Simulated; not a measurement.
# Pd3Lu, PBE: a self-consistent calculation at fixed positions

Program: an electronic-structure code (development build), plane waves with its own PAW datasets. The cell is a crystal's, with a point defect. It was generated, and needn't be a real material.

## Input

Lengths are in Å, energies in eV and positions fractional. Keys for the starting density, mixing and convergence are left out.

```yaml
crystal:
  lattice:
    - [4.04836, 0.016887, 0.004115]
    - [0.016887, 4.021943, 0.051839]
    - [0.004115, 0.051839, 4.005642]
  atoms:
    - { symbol: Pd, position: [0.002609, 0.01092, 0.984808] }
    - { symbol: Pd, position: [0.988172, 0.494304, 0.497871] }
    - { symbol: Pd, position: [0.502072, 0.998123, 0.48767] }
    - { symbol: Lu, position: [0.500488, 0.482447, 0.998772] }
kpoints:
  mp_grid: { grid: [5, 5, 5], shift: [0.5, 0.5, 0.0] }
magnetization:
  spin_polarized: false
scf:
  occupations: { method: fermi_dirac }
  lower_state_search: "off"
hamiltonian:
  pseudopotentials: { kind: paw }
  xc: pbe
basis:
  ecutwfc: 420
```

## Result

- Free energy: -35654.3571 eV per cell, -8913.5893 eV per atom (its zero depends on the PAW datasets)
- Energy extrapolated to zero smearing: -35654.3236 eV per cell
- Valence electrons: 79
- k-points at the start of the run: 63
- Spin: not polarised

Electrons near each atom are the smooth valence density's integral over a sphere (radii in Å: Pd 1.40, Lu 1.40). The spheres may overlap, only waves up to 11 Å⁻¹ are summed, and the values aren't ionic charges.

| Atom | Electrons |
|---|---|
| Pd 1 | 17.43 |
| Pd 2 | 17.42 |
| Pd 3 | 17.42 |
| Lu 4 | 23.12 |

Long-wave Fourier components of the smooth valence density, as its integral over the cell times exp(-iG·r), in electrons:

| h k l | d, Å | Re | Im |
|---|---|---|---|
| 1 0 0 | 4.048 | -5.85 | 1.06 |
| 0 1 0 | 4.021 | -5.71 | -3.50 |
| 0 0 1 | 4.005 | 5.77 | 0.21 |
| 0 1 1 | 2.875 | -5.36 | -2.14 |
| 1 1 0 | 2.865 | 5.44 | -0.39 |
| 1 0 1 | 2.850 | -5.51 | 0.55 |
| 1 0 -1 | 2.844 | -5.58 | -2.76 |
| 1 -1 0 | 2.841 | 5.38 | -1.47 |
| 0 1 -1 | 2.801 | -5.52 | -2.52 |
| 1 1 1 | 2.352 | 41.9 | 3.59 |
| 1 -1 -1 | 2.336 | 41.6 | -2.83 |
| 1 1 -1 | 2.308 | 40.9 | -0.03 |
| 1 -1 1 | 2.299 | 40.8 | 0.76 |
| 2 0 0 | 2.024 | 35.2 | 0.60 |

This state isn't known to be the ground state.
